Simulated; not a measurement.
# Sn2N4Se4C4, revPBE: a self-consistent calculation at fixed positions

Program: an electronic-structure code (development build), plane waves with its own PAW datasets. The cell is a known structure type with other elements put in, at an estimated volume. It was generated, and needn't be a real material.

## Input

Lengths are in Å, energies in eV and positions fractional. Keys for the starting density, mixing and convergence are left out.

```yaml
crystal:
  lattice:
    - [5.90404, 0.0, 0.0]
    - [-0.298089, 5.123112, 0.0]
    - [1.967186, 1.393437, 10.398385]
  atoms:
    - { symbol: Sn, position: [0.1862, 0.1712, 0.2562] }
    - { symbol: Sn, position: [0.8138, 0.8288, 0.7438] }
    - { symbol: "N", position: [0.775, 0.083, 0.907] }
    - { symbol: "N", position: [0.225, 0.917, 0.093] }
    - { symbol: "N", position: [0.413, 0.863, 0.348] }
    - { symbol: "N", position: [0.587, 0.137, 0.652] }
    - { symbol: Se, position: [0.8602, 0.7348, 0.4042] }
    - { symbol: Se, position: [0.1398, 0.2652, 0.5958] }
    - { symbol: C, position: [0.597, 0.814, 0.371] }
    - { symbol: C, position: [0.403, 0.186, 0.629] }
    - { symbol: C, position: [0.747, 0.203, 0.999] }
    - { symbol: C, position: [0.253, 0.797, 0.001] }
    - { symbol: Se, position: [0.7159, 0.3773, 0.1245] }
    - { symbol: Se, position: [0.2841, 0.6227, 0.8755] }
kpoints:
  mp_grid: { grid: [3, 4, 2], shift: [0.0, 0.0, 0.5] }
magnetization:
  spin_polarized: false
scf:
  occupations: { method: cold, width: 0.2874 }
  lower_state_search: "off"
hamiltonian:
  pseudopotentials: { kind: paw }
  xc: revpbe
basis:
  ecutwfc: 420
```

## Result

- Free energy: -36498.4364 eV per cell, -2607.0312 eV per atom (its zero depends on the PAW datasets)
- Energy extrapolated to zero smearing: -36498.4364 eV per cell
- Valence electrons: 128
- k-points at the start of the run: 12
- Spin: not polarised

Electrons near each atom are the smooth valence density's integral over a sphere (radii in Å: Sn 1.40, N 1.02, Se 1.40, C 1.06). The spheres may overlap, only waves up to 11 Å⁻¹ are summed, and the values aren't ionic charges.

| Atom | Electrons |
|---|---|
| Sn 1 | 11.96 |
| Sn 2 | 11.96 |
| N 3 | 5.25 |
| N 4 | 5.25 |
| N 5 | 5.28 |
| N 6 | 5.28 |
| Se 7 | 15.39 |
| Se 8 | 15.39 |
| C 9 | 4.77 |
| C 10 | 4.77 |
| C 11 | 4.73 |
| C 12 | 4.73 |
| Se 13 | 15.43 |
| Se 14 | 15.43 |

Long-wave Fourier components of the smooth valence density, as its integral over the cell times exp(-iG·r), in electrons:

| h k l | d, Å | Re | Im |
|---|---|---|---|
| 0 0 1 | 10.398 | 0.35 | 0.00 |
| 1 0 0 | 5.783 | 9.23 | 0.00 |
| 1 0 1 | 5.527 | -5.57 | 0.00 |
| 0 0 2 | 5.199 | -5.45 | 0.00 |
| 0 1 0 | 5.078 | 5.90 | 0.00 |
| 0 1 1 | 4.822 | -14.1 | 0.00 |
| 1 0 -1 | 4.685 | -14.5 | 0.00 |
| 0 1 -1 | 4.341 | -3.88 | 0.00 |
| 1 0 2 | 4.301 | 2.21 | 0.00 |
| 1 -1 0 | 3.981 | 9.21 | 0.00 |
| 0 1 2 | 3.901 | -54.0 | 0.00 |
| 1 -1 1 | 3.754 | -52.7 | 0.00 |
| 1 1 1 | 3.725 | 16.6 | 0.00 |
| 1 -1 -1 | 3.683 | -3.74 | 0.00 |

This state isn't known to be the ground state.
